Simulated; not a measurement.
# Ta2Sb6Fe2, a composed functional: a self-consistent calculation at fixed positions

Program: an electronic-structure code (development build), plane waves with its own PAW datasets. The cell is a known structure type with other elements put in, at an estimated volume. It was generated, and needn't be a real material.

## Input

Lengths are in Å, energies in eV and positions fractional. Keys for the starting density, mixing and convergence are left out.

```yaml
crystal:
  lattice:
    - [7.061235, 0.0, 0.0]
    - [0.0, 3.455782, 0.0]
    - [-3.118221, 0.0, 8.974489]
  atoms:
    - { symbol: Ta, position: [0.3339, 0.3443, 0.30055] }
    - { symbol: Ta, position: [0.6661, 0.8443, 0.69945] }
    - { symbol: Sb, position: [0.9392, 0.362, 0.1864] }
    - { symbol: Sb, position: [0.0608, 0.862, 0.8136] }
    - { symbol: Sb, position: [0.4835, 0.863, 0.1588] }
    - { symbol: Sb, position: [0.5165, 0.363, 0.8412] }
    - { symbol: Sb, position: [0.7177, 0.367, 0.497] }
    - { symbol: Sb, position: [0.2823, 0.867, 0.503] }
    - { symbol: Fe, position: [0.1151, 0.863, 0.0891] }
    - { symbol: Fe, position: [0.8849, 0.363, 0.9109] }
kpoints:
  mp_grid: { grid: [2, 3, 1], shift: [0, 0, 0] }
magnetization:
  spin_polarized: false
scf:
  occupations: { method: fermi_dirac, width: 0.0134 }
hamiltonian:
  pseudopotentials: { kind: paw }
  xc:
    exchange: pbe
    correlation: pbe
    exx: [{ coeff: 0.154, omega: 1.14 }, { coeff: 0.067 }]
basis:
  ecutwfc: 420
```

## Result

The hybrid ran on the mesh above. Its free energy and density were then corrected to a 3×5×2 mesh, by adding the change that a PBE run showed between the two meshes.

- Free energy: -67737.4945 eV per cell, -6773.7494 eV per atom (its zero depends on the PAW datasets)
- Valence electrons: 148
- k-points at the start of the run: 4
- Spin: not polarised

Electrons near each atom are the smooth valence density's integral over a sphere (radii in Å: Ta 1.40, Sb 1.40, Fe 1.40). The spheres may overlap, only waves up to 11 Å⁻¹ are summed, and the values aren't ionic charges.

| Atom | Electrons |
|---|---|
| Ta 1 | 11.59 |
| Ta 2 | 11.59 |
| Sb 3 | 13.34 |
| Sb 4 | 13.34 |
| Sb 5 | 13.34 |
| Sb 6 | 13.34 |
| Sb 7 | 13.25 |
| Sb 8 | 13.25 |
| Fe 9 | 16.19 |
| Fe 10 | 16.19 |

Long-wave Fourier components of the smooth valence density, as its integral over the cell times exp(-iG·r), in electrons:

| h k l | d, Å | Re | Im |
|---|---|---|---|
| 0 0 1 | 8.975 | 16.7 | 0.00 |
| 1 0 0 | 6.670 | 3.89 | 0.00 |
| 1 0 -1 | 6.465 | 44.2 | 0.00 |
| 1 0 1 | 4.670 | 1.98 | 0.00 |
| 0 0 2 | 4.487 | -5.77 | 0.00 |
| 1 0 -2 | 4.463 | 9.98 | 0.00 |
| 2 0 -1 | 3.527 | 23.9 | 0.00 |
| 2 0 0 | 3.335 | 10.7 | 0.00 |
| 1 0 2 | 3.260 | 1.11 | 0.00 |
| 2 0 -2 | 3.232 | -11.8 | 0.00 |
| 0 1 1 | 3.225 | -3.12 | 0.41 |
| 0 1 -1 | 3.225 | 3.12 | -0.41 |
| 1 0 -3 | 3.142 | 8.58 | 0.00 |
| 1 1 0 | 3.068 | 21.7 | -21.0 |

This state isn't known to be the ground state.
